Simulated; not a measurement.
# Pb4Tl2F2Cl2, r2SCAN: a self-consistent calculation at fixed positions

Program: an electronic-structure code (development build), plane waves with its own PAW datasets. The cell is a known structure type with other elements put in, at an estimated volume. It was generated, and needn't be a real material.

## Input

Lengths are in Å, energies in eV and positions fractional. Keys for the starting density, mixing and convergence are left out.

```yaml
crystal:
  lattice:
    - [-6.023483, 0.0, 0.0]
    - [0.0, -6.023483, 0.0]
    - [0.0, 3.011741, 6.602565]
  atoms:
    - { symbol: Pb, position: [0.7771, 0.89635, 0.2927] }
    - { symbol: Pb, position: [0.2229, 0.39635, 0.2927] }
    - { symbol: Pb, position: [0.7771, 0.60365, 0.7073] }
    - { symbol: Pb, position: [0.2229, 0.10365, 0.7073] }
    - { symbol: Tl, position: [0.0, 0.25, 0.5] }
    - { symbol: Tl, position: [0.0, 0.75, 0.5] }
    - { symbol: F, position: [0.5, 0.25, 0.5] }
    - { symbol: F, position: [0.5, 0.75, 0.5] }
    - { symbol: Cl, position: [0.7742, 0.25, 0.0] }
    - { symbol: Cl, position: [0.2258, 0.75, 0.0] }
kpoints:
  mp_grid: { grid: [3, 4, 3], shift: [0.5, 0.5, 0.0] }
magnetization:
  spin_polarized: false
scf:
  occupations: { method: methfessel_paxton, width: 0.1111 }
  lower_state_search: "off"
hamiltonian:
  pseudopotentials: { kind: paw }
  xc: r2scan
basis:
  ecutwfc: 500
```

## Result

- Free energy: -74377.9202 eV per cell, -7437.7920 eV per atom (its zero depends on the PAW datasets)
- Energy extrapolated to zero smearing: -74377.9184 eV per cell
- Valence electrons: 110
- k-points at the start of the run: 12
- Spin: not polarised

Electrons near each atom are the smooth valence density's integral over a sphere (radii in Å: Pb 1.40, Tl 1.40, F 0.96, Cl 1.28). The spheres may overlap, only waves up to 11 Å⁻¹ are summed, and the values aren't ionic charges.

| Atom | Electrons |
|---|---|
| Pb 1 | 12.21 |
| Pb 2 | 12.21 |
| Pb 3 | 12.21 |
| Pb 4 | 12.21 |
| Tl 5 | 12.18 |
| Tl 6 | 12.18 |
| F 7 | 6.68 |
| F 8 | 6.68 |
| Cl 9 | 6.17 |
| Cl 10 | 6.17 |

Long-wave Fourier components of the smooth valence density, as its integral over the cell times exp(-iG·r), in electrons:

| h k l | d, Å | Re | Im |
|---|---|---|---|
| 0 0 1 | 6.603 | -36.0 | 0.00 |
| 1 0 0 | 6.024 | 18.1 | 0.00 |
| 1 0 1 | 4.450 | -6.67 | 0.00 |
| 1 0 -1 | 4.450 | -6.67 | 0.00 |
| 1 1 0 | 4.054 | -13.0 | 0.00 |
| 1 1 -1 | 4.054 | -13.0 | 0.00 |
| 1 -1 0 | 4.054 | 13.0 | 0.00 |
| 1 -1 1 | 4.054 | 13.0 | 0.00 |
| 0 0 2 | 3.301 | 6.62 | 0.00 |
| 1 1 1 | 3.061 | 35.0 | 0.00 |
| 1 1 -2 | 3.061 | 35.0 | 0.00 |
| 1 -1 2 | 3.061 | -35.0 | 0.00 |
| 1 -1 -1 | 3.061 | -35.0 | 0.00 |
| 0 2 -1 | 3.012 | -11.8 | 0.00 |

This state isn't known to be the ground state.
